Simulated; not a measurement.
# Na2Au2O4, a composed functional: a self-consistent calculation at fixed positions

Program: an electronic-structure code (development build), plane waves with its own PAW datasets. The cell is a slab in vacuum. It was generated, and needn't be a real material.

## Input

Lengths are in Å, energies in eV and positions fractional. Keys for the starting density, mixing and convergence are left out.

```yaml
crystal:
  lattice:
    - [6.063168, 0.0, 0.0]
    - [-0.171908, 5.943995, 0.0]
    - [0.0, 0.0, 13.607686]
  atoms:
    - { symbol: Na, position: [0.378593, 0.771839, 0.016999] }
    - { symbol: Na, position: [0.745275, 0.247735, 0.153834] }
    - { symbol: Au, position: [0.182342, 0.768004, 0.200879] }
    - { symbol: Au, position: [0.174535, 0.273814, 0.206821] }
    - { symbol: O, position: [0.964961, 0.045701, 0.263797] }
    - { symbol: O, position: [0.403729, 0.536002, 0.182356] }
    - { symbol: O, position: [0.351239, 0.03697, 0.18468] }
    - { symbol: O, position: [0.947314, 0.466217, 0.237813] }
kpoints:
  mp_grid: { grid: [3, 3, 1], shift: [0.0, 0.5, 0.0] }
magnetization:
  spin_polarized: false
scf:
  occupations: { method: gaussian, width: 0.0442 }
  lower_state_search: "off"
hamiltonian:
  pseudopotentials: { kind: paw }
  xc: { exchange: { slater: 0.29, rpbe: 0.71 }, correlation: lyp }
basis:
  ecutwfc: 420
```

## Result

- Free energy: -31276.8160 eV per cell, -3909.6020 eV per atom (its zero depends on the PAW datasets)
- Energy extrapolated to zero smearing: -31276.8155 eV per cell
- Valence electrons: 80
- k-points at the start of the run: 5
- Spin: not polarised

Electrons near each atom are the smooth valence density's integral over a sphere (radii in Å: Na 1.40, Au 1.40, O 0.95). The spheres may overlap, only waves up to 11 Å⁻¹ are summed, and the values aren't ionic charges.

| Atom | Electrons |
|---|---|
| Na 1 | 8.17 |
| Na 2 | 8.42 |
| Au 3 | 18.08 |
| Au 4 | 18.71 |
| O 5 | 5.48 |
| O 6 | 5.57 |
| O 7 | 5.79 |
| O 8 | 5.61 |

Long-wave Fourier components of the smooth valence density, as the integral over the cell of the density times exp(-iG·r), in electrons:

| h k l | d, Å | Re | Im |
|---|---|---|---|
| 0 0 1 | 13.608 | 28.7 | -66.6 |
| 0 0 2 | 6.804 | -42.6 | -36.6 |
| 1 0 0 | 6.061 | 11.3 | -31.8 |
| 0 1 0 | 5.944 | 0.42 | -2.85 |
| 1 0 1 | 5.536 | -30.8 | -28.5 |
| 1 0 -1 | 5.536 | 20.7 | 3.67 |
| 0 1 1 | 5.447 | -8.40 | 4.37 |
| 0 1 -1 | 5.447 | 8.46 | 3.38 |
| 0 0 3 | 4.536 | -33.2 | 28.4 |
| 1 0 2 | 4.526 | -35.4 | 16.5 |
| 1 0 -2 | 4.526 | -6.79 | 16.4 |
| 0 1 2 | 4.476 | -2.81 | 14.7 |
| 0 1 -2 | 4.476 | 5.83 | 11.4 |
| 1 -1 0 | 4.306 | -13.1 | 6.49 |

This state isn't known to be the ground state.
